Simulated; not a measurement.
# La4Ge4Pt4, r2SCAN: a self-consistent calculation at fixed positions

Program: an electronic-structure code (development build), plane waves with its own PAW datasets. The cell is a known structure type with other elements put in, at an estimated volume. It was generated, and needn't be a real material.

## Input

Lengths are in Å, energies in eV and positions fractional. Keys for the starting density, mixing and convergence are left out.

```yaml
crystal:
  lattice:
    - [6.544413, 0.0, 0.0]
    - [0.0, 6.544413, 0.0]
    - [0.0, 0.0, 6.544413]
  atoms:
    - { symbol: La, position: [0.134, 0.134, 0.134] }
    - { symbol: La, position: [0.366, 0.866, 0.634] }
    - { symbol: La, position: [0.634, 0.366, 0.866] }
    - { symbol: La, position: [0.866, 0.634, 0.366] }
    - { symbol: Ge, position: [0.835, 0.835, 0.835] }
    - { symbol: Ge, position: [0.665, 0.165, 0.335] }
    - { symbol: Ge, position: [0.335, 0.665, 0.165] }
    - { symbol: Ge, position: [0.165, 0.335, 0.665] }
    - { symbol: Pt, position: [0.419, 0.419, 0.419] }
    - { symbol: Pt, position: [0.081, 0.581, 0.919] }
    - { symbol: Pt, position: [0.919, 0.081, 0.581] }
    - { symbol: Pt, position: [0.581, 0.919, 0.081] }
kpoints:
  mp_grid: { grid: [3, 3, 3], shift: [0.5, 0.5, 0.5] }
magnetization:
  spin_polarized: false
scf:
  occupations: { method: fermi_dirac }
  lower_state_search: "off"
hamiltonian:
  pseudopotentials: { kind: paw }
  xc: r2scan
basis:
  ecutwfc: 500
```

## Result

- Free energy: -92430.6793 eV per cell, -7702.5566 eV per atom (its zero depends on the PAW datasets)
- Energy extrapolated to zero smearing: -92430.5550 eV per cell
- Valence electrons: 172
- k-points at the start of the run: 4
- Spin: not polarised

Electrons near each atom are the smooth valence density's integral over a sphere (radii in Å: La 1.40, Ge 1.40, Pt 1.40). The spheres may overlap, only waves up to 11 Å⁻¹ are summed, and the values aren't ionic charges.

| Atom | Electrons |
|---|---|
| La 1 | 8.13 |
| La 2 | 8.13 |
| La 3 | 8.13 |
| La 4 | 8.13 |
| Ge 5 | 13.39 |
| Ge 6 | 13.39 |
| Ge 7 | 13.39 |
| Ge 8 | 13.39 |
| Pt 9 | 17.23 |
| Pt 10 | 17.23 |
| Pt 11 | 17.23 |
| Pt 12 | 17.23 |

Long-wave Fourier components of the smooth valence density, as its integral over the cell times exp(-iG·r), in electrons:

| h k l | d, Å | Re | Im |
|---|---|---|---|
| 0 1 1 | 4.628 | 0.00 | 31.7 |
| 0 1 -1 | 4.628 | 0.00 | 31.7 |
| 1 0 1 | 4.628 | 0.00 | 31.7 |
| 1 0 -1 | 4.628 | 0.00 | -31.7 |
| 1 1 0 | 4.628 | 0.00 | 31.7 |
| 1 -1 0 | 4.628 | 0.00 | 31.7 |
| 1 1 1 | 3.778 | -22.6 | -12.7 |
| 1 1 -1 | 3.778 | -22.6 | 12.7 |
| 1 -1 1 | 3.778 | -22.6 | 12.7 |
| 1 -1 -1 | 3.778 | -22.6 | -12.7 |
| 0 0 2 | 3.272 | 3.07 | 0.00 |
| 0 2 0 | 3.272 | 3.07 | 0.00 |
| 2 0 0 | 3.272 | 3.07 | 0.00 |
| 0 1 2 | 2.927 | 0.00 | -24.5 |

This state isn't known to be the ground state.
